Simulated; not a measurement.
# Pb2Ag2Br2O2, PBE: a self-consistent calculation at fixed positions

Program: an electronic-structure code (development build), plane waves with its own PAW datasets. The cell matches entry 1509154 of the Crystallography Open Database, at 1.035 times its volume per atom.

## Input

Lengths are in Å, energies in eV and positions fractional. Keys for the starting density, mixing and convergence are left out.

```yaml
crystal:
  lattice:
    - [4.027346, 0.0, 0.0]
    - [0.0, 4.027346, 0.0]
    - [0.0, 0.0, 11.198873]
  atoms:
    - { symbol: Pb, position: [0.25, 0.25, 0.8912] }
    - { symbol: Pb, position: [0.75, 0.75, 0.1088] }
    - { symbol: Ag, position: [0.25, 0.25, 0.3447] }
    - { symbol: Ag, position: [0.75, 0.75, 0.6553] }
    - { symbol: Br, position: [0.25, 0.25, 0.596] }
    - { symbol: Br, position: [0.75, 0.75, 0.404] }
    - { symbol: O, position: [0.75, 0.25, 0.0] }
    - { symbol: O, position: [0.25, 0.75, 0.0] }
kpoints:
  mp_grid: { grid: [5, 5, 2], shift: [0.0, 0.0, 0.0] }
magnetization:
  spin_polarized: false
scf:
  occupations: { method: fermi_dirac }
  lower_state_search: "off"
hamiltonian:
  pseudopotentials: { kind: paw }
  xc: pbe
basis:
  ecutwfc: 420
```

## Result

- Free energy: -45694.5546 eV per cell, -5711.8193 eV per atom (its zero depends on the PAW datasets)
- Energy extrapolated to zero smearing: -45694.5478 eV per cell
- Valence electrons: 92
- k-points at the start of the run: 12
- Spin: not polarised

Electrons near each atom are the smooth valence density's integral over a sphere (radii in Å: Pb 1.40, Ag 1.40, Br 1.40, O 0.95). The spheres may overlap, only waves up to 11 Å⁻¹ are summed, and the values aren't ionic charges.

| Atom | Electrons |
|---|---|
| Pb 1 | 11.95 |
| Pb 2 | 11.95 |
| Ag 3 | 17.83 |
| Ag 4 | 17.83 |
| Br 5 | 6.07 |
| Br 6 | 6.07 |
| O 7 | 5.60 |
| O 8 | 5.60 |

Long-wave Fourier components of the smooth valence density, as its integral over the cell times exp(-iG·r), in electrons:

| h k l | d, Å | Re | Im |
|---|---|---|---|
| 0 0 1 | 11.199 | 0.92 | 0.00 |
| 0 0 2 | 5.599 | 7.34 | 0.00 |
| 0 1 1 | 3.790 | -7.76 | 0.00 |
| 0 1 -1 | 3.790 | 7.76 | 0.00 |
| 1 0 1 | 3.790 | -7.76 | 0.00 |
| 1 0 -1 | 3.790 | 7.76 | 0.00 |
| 0 0 3 | 3.733 | 31.7 | 0.00 |
| 0 1 2 | 3.269 | 34.7 | 0.00 |
| 0 1 -2 | 3.269 | -34.7 | 0.00 |
| 1 0 2 | 3.269 | 34.7 | 0.00 |
| 1 0 -2 | 3.269 | -34.7 | 0.00 |
| 1 1 0 | 2.848 | -34.9 | 0.00 |
| 1 -1 0 | 2.848 | 34.9 | 0.00 |
| 0 0 4 | 2.800 | -25.4 | 0.00 |

This state isn't known to be the ground state.
